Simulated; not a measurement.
# S8SnMo6, a composed functional: a self-consistent calculation at fixed positions

Program: an electronic-structure code (development build), plane waves with its own PAW datasets. The cell is strained, with displaced atoms. It was generated, and needn't be a real material.

## Input

Lengths are in Å, energies in eV and positions fractional. Keys for the starting density, mixing and convergence are left out.

```yaml
crystal:
  lattice:
    - [6.45711, 0.042526, -0.129394]
    - [0.076339, 6.81937, -0.12971]
    - [-0.095355, -0.093285, 6.603656]
  atoms:
    - { symbol: S, position: [0.376071, 0.151201, 0.727695] }
    - { symbol: S, position: [0.662937, 0.346996, 0.069764] }
    - { symbol: S, position: [0.149061, 0.744544, 0.326047] }
    - { symbol: S, position: [0.574413, 0.889571, 0.25228] }
    - { symbol: S, position: [0.255405, 0.573327, 0.893059] }
    - { symbol: S, position: [0.90087, 0.313031, 0.634791] }
    - { symbol: S, position: [0.231445, 0.263552, 0.220887] }
    - { symbol: S, position: [0.713642, 0.755899, 0.799582] }
    - { symbol: Sn, position: [0.99202, 0.054817, 0.021154] }
    - { symbol: Mo, position: [0.197674, 0.457457, 0.514351] }
    - { symbol: Mo, position: [0.551994, 0.235119, 0.408379] }
    - { symbol: Mo, position: [0.440487, 0.545396, 0.195075] }
    - { symbol: Mo, position: [0.817767, 0.550199, 0.448394] }
    - { symbol: Mo, position: [0.457898, 0.776816, 0.605083] }
    - { symbol: Mo, position: [0.561198, 0.465204, 0.732904] }
kpoints:
  mp_grid: { grid: [3, 3, 3], shift: [0.5, 0.5, 0.5] }
magnetization:
  spin_polarized: false
scf:
  occupations: { method: fermi_dirac }
  lower_state_search: "off"
hamiltonian:
  pseudopotentials: { kind: paw }
  xc: { exchange: { rpbe: 0.59, rpw86: 0.41 }, correlation: lda }
basis:
  ecutwfc: 420
```

## Result

- Free energy: -43661.4302 eV per cell, -2910.7620 eV per atom (its zero depends on the PAW datasets)
- Energy extrapolated to zero smearing: -43661.2886 eV per cell
- Valence electrons: 146
- k-points at the start of the run: 14
- Spin: not polarised

Electrons near each atom are the smooth valence density's integral over a sphere (radii in Å: S 1.32, Sn 1.40, Mo 1.40). The spheres may overlap, only waves up to 11 Å⁻¹ are summed, and the values aren't ionic charges.

| Atom | Electrons |
|---|---|
| S 1 | 5.45 |
| S 2 | 5.79 |
| S 3 | 5.55 |
| S 4 | 5.39 |
| S 5 | 5.62 |
| S 6 | 5.86 |
| S 7 | 5.78 |
| S 8 | 5.89 |
| Sn 9 | 12.04 |
| Mo 10 | 13.11 |
| Mo 11 | 12.88 |
| Mo 12 | 13.24 |
| Mo 13 | 13.00 |
| Mo 14 | 13.08 |
| Mo 15 | 13.39 |

Long-wave Fourier components of the smooth valence density, as the integral over the cell of the density times exp(-iG·r), in electrons:

| h k l | d, Å | Re | Im |
|---|---|---|---|
| 0 1 0 | 6.816 | -35.6 | -5.26 |
| 0 0 1 | 6.598 | -24.2 | -2.76 |
| 1 0 0 | 6.454 | -29.1 | -2.20 |
| 0 1 -1 | 4.820 | 25.6 | -0.05 |
| 1 1 0 | 4.727 | 15.6 | -2.35 |
| 1 0 -1 | 4.694 | 16.1 | 2.96 |
| 0 1 1 | 4.665 | 16.7 | -4.00 |
| 1 -1 0 | 4.647 | 13.2 | 5.99 |
| 1 0 1 | 4.537 | 7.97 | -3.42 |
| 1 1 -1 | 3.932 | 10.0 | 1.78 |
| 1 -1 -1 | 3.803 | 23.3 | 4.91 |
| 1 -1 1 | 3.795 | 18.1 | 7.71 |
| 1 1 1 | 3.759 | 32.8 | -2.47 |
| 0 2 0 | 3.408 | 8.65 | -2.62 |

This state isn't known to be the ground state.
